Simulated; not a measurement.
# Fe2Rb2S4, RPBE: a self-consistent calculation at fixed positions

Program: an electronic-structure code (development build), plane waves with its own PAW datasets. The cell matches entry 1008341 of the Crystallography Open Database, at 0.980 times its volume per atom.

## Input

Lengths are in Å, energies in eV and positions fractional. Keys for the starting density, mixing and convergence are left out.

```yaml
crystal:
  lattice:
    - [3.59801654, 5.84125197, 0.0]
    - [3.59801654, -5.84125197, 0.0]
    - [2.02966869, 0.0, -5.02360582]
  atoms:
    - { symbol: Fe, position: [0.0, 0.0, 0.75] }
    - { symbol: Fe, position: [0.0, 0.0, 0.25] }
    - { symbol: Rb, position: [0.355, 0.645, 0.75] }
    - { symbol: Rb, position: [0.645, 0.355, 0.25] }
    - { symbol: S, position: [0.312, 0.106, 0.9] }
    - { symbol: S, position: [0.894, 0.688, 0.6] }
    - { symbol: S, position: [0.688, 0.894, 0.1] }
    - { symbol: S, position: [0.106, 0.312, 0.4] }
kpoints:
  mp_grid: { grid: [3, 3, 4], shift: [0.0, 0.0, 0.5] }
magnetization:
  spin_polarized: false
scf:
  occupations: { method: cold, width: 0.137 }
  lower_state_search: "off"
hamiltonian:
  pseudopotentials: { kind: paw }
  xc: rpbe
basis:
  ecutwfc: 420
```

## Result

- Free energy: -19145.8315 eV per cell, -2393.2289 eV per atom (its zero depends on the PAW datasets)
- Energy extrapolated to zero smearing: -19145.8449 eV per cell
- Valence electrons: 74
- k-points at the start of the run: 12
- Spin: not polarised

Electrons near each atom are the smooth valence density's integral over a sphere (radii in Å: Fe 1.40, Rb 1.40, S 1.32). The spheres may overlap, only waves up to 11 Å⁻¹ are summed, and the values aren't ionic charges.

| Atom | Electrons |
|---|---|
| Fe 1 | 15.81 |
| Fe 2 | 15.81 |
| Rb 3 | 7.47 |
| Rb 4 | 7.47 |
| S 5 | 5.30 |
| S 6 | 5.30 |
| S 7 | 5.30 |
| S 8 | 5.30 |

Long-wave Fourier components of the smooth valence density, as its integral over the cell times exp(-iG·r), in electrons:

| h k l | d, Å | Re | Im |
|---|---|---|---|
| 1 -1 0 | 5.841 | 30.8 | 0.00 |
| 0 1 0 | 5.794 | 24.2 | 0.00 |
| 1 0 0 | 5.794 | 24.2 | 0.00 |
| 0 1 1 | 4.610 | -3.16 | 0.00 |
| 1 0 1 | 4.610 | 3.16 | 0.00 |
| 1 -1 1 | 3.809 | -2.17 | 0.00 |
| 1 -1 -1 | 3.809 | 2.17 | 0.00 |
| 1 -2 0 | 3.363 | 31.6 | 0.00 |
| 2 -1 0 | 3.363 | 31.6 | 0.00 |
| 1 1 0 | 3.336 | 22.8 | 0.00 |
| 0 1 -1 | 3.301 | 14.3 | 0.00 |
| 1 0 -1 | 3.301 | -14.3 | 0.00 |
| 1 -2 -1 | 3.076 | 2.98 | 0.00 |
| 2 -1 1 | 3.076 | -2.98 | 0.00 |

This state isn't known to be the ground state.
